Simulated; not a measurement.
# K4P10Sb2, a composed functional: a self-consistent calculation at fixed positions

Program: an electronic-structure code (development build), plane waves with its own PAW datasets. The cell is a known structure type with other elements put in, then strained and with its atoms displaced. It was generated, and needn't be a real material.

## Input

Lengths are in Å, energies in eV and positions fractional. Keys for the starting density, mixing and convergence are left out.

```yaml
crystal:
  lattice:
    - [6.730801, -0.00472, 0.001295]
    - [3.370561, -7.384674, 0.007564]
    - [-0.001346, 0.006575, -7.007854]
  atoms:
    - { symbol: K, position: [0.763102, 0.484934, 0.780149] }
    - { symbol: K, position: [0.218903, 0.524748, 0.283855] }
    - { symbol: P, position: [0.312298, 0.764333, 0.970984] }
    - { symbol: P, position: [0.65994, 0.224658, 0.485253] }
    - { symbol: P, position: [0.112231, 0.237518, 0.034064] }
    - { symbol: P, position: [0.89724, 0.778335, 0.532826] }
    - { symbol: P, position: [0.622991, 0.252347, 0.030567] }
    - { symbol: P, position: [0.393113, 0.770195, 0.542273] }
    - { symbol: P, position: [0.930075, 0.756861, 0.961276] }
    - { symbol: P, position: [0.093785, 0.257354, 0.438643] }
    - { symbol: P, position: [0.214298, 0.546343, 0.786964] }
    - { symbol: P, position: [0.798439, 0.472015, 0.267136] }
    - { symbol: K, position: [0.567418, 0.87149, 0.235197] }
    - { symbol: K, position: [0.415957, 0.144858, 0.75798] }
    - { symbol: Sb, position: [0.107461, 0.819603, 0.750907] }
    - { symbol: Sb, position: [0.927831, 0.18306, 0.233156] }
kpoints:
  mp_grid: { grid: [3, 3, 3], shift: [0.5, 0.0, 0.5] }
magnetization:
  spin_polarized: false
scf:
  occupations: { method: fermi_dirac }
  lower_state_search: "off"
hamiltonian:
  pseudopotentials: { kind: paw }
  xc:
    exchange: { pbe: { weight: 1.0, kappa: 1.221, mu: 0.2443 } }
    correlation: pbesol
total_charge: -1
basis:
  ecutwfc: 420
```

## Result

- Free energy: -26866.8255 eV per cell, -1679.1766 eV per atom (its zero depends on the PAW datasets)
- Energy extrapolated to zero smearing: -26866.6502 eV per cell
- Valence electrons: 117
- k-points at the start of the run: 14
- Spin: not polarised

Electrons near each atom are the smooth valence density's integral over a sphere (radii in Å: K 1.40, P 1.39, Sb 1.40). The spheres may overlap, only waves up to 11 Å⁻¹ are summed, and the values aren't ionic charges.

| Atom | Electrons |
|---|---|
| K 1 | 7.97 |
| K 2 | 8.00 |
| P 3 | 5.07 |
| P 4 | 4.32 |
| P 5 | 4.97 |
| P 6 | 4.61 |
| P 7 | 4.46 |
| P 8 | 4.53 |
| P 9 | 4.97 |
| P 10 | 4.97 |
| P 11 | 5.04 |
| P 12 | 4.77 |
| K 13 | 8.01 |
| K 14 | 8.06 |
| Sb 15 | 14.78 |
| Sb 16 | 14.43 |

Long-wave Fourier components of the smooth valence density, as its integral over the cell times exp(-iG·r), in electrons:

| h k l | d, Å | Re | Im |
|---|---|---|---|
| 0 1 0 | 7.382 | 0.18 | 0.23 |
| 0 0 1 | 7.008 | 3.03 | 0.11 |
| 1 1 0 | 6.128 | 10.3 | -1.55 |
| 1 0 0 | 6.121 | 15.7 | -3.75 |
| 0 1 -1 | 5.087 | 17.5 | -1.32 |
| 0 1 1 | 5.078 | -17.2 | -1.17 |
| 1 1 -1 | 4.615 | 13.2 | -4.56 |
| 1 0 1 | 4.611 | 12.4 | -2.89 |
| 1 1 1 | 4.610 | -10.3 | 2.19 |
| 1 0 -1 | 4.609 | -10.1 | 2.34 |
| 1 2 0 | 3.975 | -11.5 | 2.06 |
| 1 -1 0 | 3.970 | -14.3 | -0.68 |
| 0 2 0 | 3.691 | -19.8 | 0.50 |
| 0 0 2 | 3.504 | -28.8 | 3.58 |

This state isn't known to be the ground state.
